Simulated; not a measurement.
# H2Fe2S4, a composed functional: a self-consistent calculation at fixed positions

Program: an electronic-structure code (development build), plane waves with its own PAW datasets. The cell is a known structure type with other elements put in, then strained and with its atoms displaced. It was generated, and needn't be a real material.

## Input

Lengths are in Å, energies in eV and positions fractional. Keys for the starting density, mixing and convergence are left out.

```yaml
crystal:
  lattice:
    - [-0.033258, 4.733603, 0.078586]
    - [5.160042, -2.40331, -0.026675]
    - [2.386275, 2.259546, -5.535621]
  atoms:
    - { symbol: H, position: [0.034906, 0.708319, 0.630869] }
    - { symbol: H, position: [0.992275, 0.288486, 0.357857] }
    - { symbol: Fe, position: [0.268109, 0.020228, 0.995022] }
    - { symbol: Fe, position: [0.732226, 0.985533, 0.009807] }
    - { symbol: S, position: [0.268669, 0.231968, 0.690761] }
    - { symbol: S, position: [0.764792, 0.789658, 0.28213] }
    - { symbol: S, position: [0.433764, 0.738616, 0.909486] }
    - { symbol: S, position: [0.594266, 0.260481, 0.106031] }
kpoints:
  mp_grid: { grid: [3, 2, 2], shift: [0, 0, 0] }
magnetization:
  spin_polarized: false
scf:
  occupations: { method: fermi_dirac }
hamiltonian:
  pseudopotentials: { kind: paw }
  xc: { exchange: pbe, correlation: pbe, exx: { coeff: 0.054 } }
basis:
  ecutwfc: 420
```

## Result

The hybrid ran on the mesh above. Its free energy and density were then corrected to a 5×4×3 mesh, by adding the change that a PBE run showed between the two meshes.

- Free energy: -12595.5991 eV per cell, -1574.4499 eV per atom (its zero depends on the PAW datasets)
- Valence electrons: 58
- k-points at the start of the run: 8
- Spin: not polarised

Electrons near each atom are the smooth valence density's integral over a sphere (radii in Å: H 0.66, Fe 1.40, S 1.32). The spheres may overlap, only waves up to 11 Å⁻¹ are summed, and the values aren't ionic charges.

| Atom | Electrons |
|---|---|
| H 1 | 0.44 |
| H 2 | 0.44 |
| Fe 3 | 16.96 |
| Fe 4 | 17.27 |
| S 5 | 5.27 |
| S 6 | 5.55 |
| S 7 | 5.60 |
| S 8 | 5.50 |

Long-wave Fourier components of the smooth valence density, as its integral over the cell times exp(-iG·r), in electrons:

| h k l | d, Å | Re | Im |
|---|---|---|---|
| 0 0 1 | 5.579 | 32.4 | -1.05 |
| 0 1 0 | 4.728 | 27.9 | -0.61 |
| 0 1 1 | 4.611 | 28.5 | -0.59 |
| 1 -1 0 | 4.257 | 3.63 | 0.06 |
| 1 0 1 | 4.164 | 1.39 | 0.41 |
| 1 0 0 | 3.777 | -7.50 | 0.41 |
| 1 -1 1 | 3.712 | -3.96 | 0.73 |
| 1 -1 -1 | 3.130 | -3.29 | 0.32 |
| 0 1 -1 | 3.062 | 21.5 | 0.90 |
| 1 0 2 | 3.022 | -2.70 | -0.29 |
| 0 1 2 | 2.967 | 15.8 | -0.92 |
| 0 0 2 | 2.789 | 19.4 | -1.52 |
| 1 -2 0 | 2.776 | 7.14 | -0.18 |
| 1 1 1 | 2.750 | 1.31 | -0.51 |

This state isn't known to be the ground state.
